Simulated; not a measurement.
# Cd2C2O6, r2SCAN: a self-consistent calculation at fixed positions

Program: an electronic-structure code (development build), plane waves with its own PAW datasets. The cell matches entry 9000100 of the Crystallography Open Database, at 0.990 times its volume per atom.

## Input

Lengths are in Å, energies in eV and positions fractional. Keys for the starting density, mixing and convergence are left out.

```yaml
crystal:
  lattice:
    - [2.452296, 4.247499, 0.0]
    - [-2.452296, 4.247499, 0.0]
    - [0.0, -2.831663, 5.415216]
  atoms:
    - { symbol: Cd, position: [0.0, 0.0, 0.0] }
    - { symbol: Cd, position: [0.5, 0.5, 0.5] }
    - { symbol: C, position: [0.25, 0.25, 0.75] }
    - { symbol: C, position: [0.75, 0.75, 0.25] }
    - { symbol: O, position: [0.5114, 0.9886, 0.75] }
    - { symbol: O, position: [0.25, 0.5114, 0.75] }
    - { symbol: O, position: [0.9886, 0.25, 0.75] }
    - { symbol: O, position: [0.4886, 0.0114, 0.25] }
    - { symbol: O, position: [0.75, 0.4886, 0.25] }
    - { symbol: O, position: [0.0114, 0.75, 0.25] }
kpoints:
  mp_grid: { grid: [5, 5, 4], shift: [0.0, 0.0, 0.5] }
magnetization:
  spin_polarized: false
scf:
  occupations: { method: methfessel_paxton, width: 0.0111 }
  lower_state_search: "off"
hamiltonian:
  pseudopotentials: { kind: paw }
  xc: r2scan
basis:
  ecutwfc: 500
```

## Result

- Free energy: -20450.6548 eV per cell, -2045.0655 eV per atom (its zero depends on the PAW datasets)
- Energy extrapolated to zero smearing: -20450.6548 eV per cell
- Valence electrons: 84
- k-points at the start of the run: 30
- Spin: not polarised

Electrons near each atom are the smooth valence density's integral over a sphere (radii in Å: Cd 1.40, C 1.06, O 0.95). The spheres may overlap, only waves up to 11 Å⁻¹ are summed, and the values aren't ionic charges.

| Atom | Electrons |
|---|---|
| Cd 1 | 18.64 |
| Cd 2 | 18.64 |
| C 3 | 5.99 |
| C 4 | 5.99 |
| O 5 | 6.00 |
| O 6 | 6.00 |
| O 7 | 6.00 |
| O 8 | 6.00 |
| O 9 | 6.00 |
| O 10 | 6.00 |

Long-wave Fourier components of the smooth valence density, as its integral over the cell times exp(-iG·r), in electrons:

| h k l | d, Å | Re | Im |
|---|---|---|---|
| 0 1 -1 | 3.764 | 16.9 | 0.00 |
| 1 1 0 | 3.764 | 16.9 | 0.00 |
| 1 0 -1 | 3.764 | 16.9 | 0.00 |
| 0 1 1 | 2.935 | 37.9 | 0.00 |
| 1 0 1 | 2.935 | 37.9 | 0.00 |
| 1 1 -2 | 2.935 | 37.9 | 0.00 |
| 0 0 2 | 2.708 | -3.62 | 0.00 |
| 1 2 -1 | 2.452 | 17.4 | 0.00 |
| 1 -1 0 | 2.452 | 17.4 | 0.00 |
| 2 1 -1 | 2.452 | 17.4 | 0.00 |
| 1 2 0 | 2.234 | -14.9 | 0.00 |
| 1 2 -2 | 2.234 | 14.9 | 0.00 |
| 1 -1 1 | 2.234 | -14.9 | 0.00 |
| 1 -1 -1 | 2.234 | 14.9 | 0.00 |

This state isn't known to be the ground state.
